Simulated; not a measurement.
# Hg2Na2Li2, r2SCAN0: a self-consistent calculation at fixed positions

Program: an electronic-structure code (development build), plane waves with its own PAW datasets. The cell is a known structure type with other elements put in, at an estimated volume. It was generated, and needn't be a real material.

## Input

Lengths are in Å, energies in eV and positions fractional. Keys for the starting density, mixing and convergence are left out.

```yaml
crystal:
  lattice:
    - [4.298651, 0.0, 0.0]
    - [0.0, 4.298651, 0.0]
    - [0.0, 0.0, 7.251553]
  atoms:
    - { symbol: Hg, position: [0.75, 0.25, 0.5] }
    - { symbol: Hg, position: [0.25, 0.75, 0.5] }
    - { symbol: Na, position: [0.25, 0.25, 0.153] }
    - { symbol: Na, position: [0.75, 0.75, 0.847] }
    - { symbol: Li, position: [0.25, 0.25, 0.721] }
    - { symbol: Li, position: [0.75, 0.75, 0.279] }
kpoints:
  mp_grid: { grid: [3, 3, 2], shift: [0, 0, 0] }
magnetization:
  spin_polarized: false
scf:
  occupations: { method: methfessel_paxton, width: 0.0127 }
hamiltonian:
  pseudopotentials: { kind: paw }
  xc: r2scan0
basis:
  ecutwfc: 500
```

## Result

The hybrid ran on the mesh above. Its free energy and density were then corrected to a 4×4×3 mesh, by adding the change that an r2SCAN run showed between the two meshes.

- Free energy: -31037.8139 eV per cell, -5172.9690 eV per atom (its zero depends on the PAW datasets)
- Valence electrons: 64
- k-points at the start of the run: 6
- Spin: not polarised

Electrons near each atom are the smooth valence density's integral over a sphere (radii in Å: Hg 1.40, Na 1.40, Li 1.40). The spheres may overlap, only waves up to 11 Å⁻¹ are summed, and the values aren't ionic charges.

| Atom | Electrons |
|---|---|
| Hg 1 | 18.66 |
| Hg 2 | 18.66 |
| Na 3 | 8.28 |
| Na 4 | 8.28 |
| Li 5 | 2.75 |
| Li 6 | 2.75 |

Long-wave Fourier components of the smooth valence density, as its integral over the cell times exp(-iG·r), in electrons:

| h k l | d, Å | Re | Im |
|---|---|---|---|
| 0 0 1 | 7.252 | -28.1 | 0.00 |
| 0 1 1 | 3.698 | -7.79 | 0.00 |
| 0 1 -1 | 3.698 | 7.79 | 0.00 |
| 1 0 1 | 3.698 | -7.79 | 0.00 |
| 1 0 -1 | 3.698 | 7.79 | 0.00 |
| 0 0 2 | 3.626 | 19.8 | 0.00 |
| 1 1 0 | 3.040 | 8.39 | 0.00 |
| 1 -1 0 | 3.040 | -8.39 | 0.00 |
| 1 1 1 | 2.803 | -30.2 | 0.00 |
| 1 1 -1 | 2.803 | -30.2 | 0.00 |
| 1 -1 1 | 2.803 | 30.2 | 0.00 |
| 1 -1 -1 | 2.803 | 30.2 | 0.00 |
| 0 1 2 | 2.772 | -13.4 | 0.00 |
| 0 1 -2 | 2.772 | 13.4 | 0.00 |

This state isn't known to be the ground state.
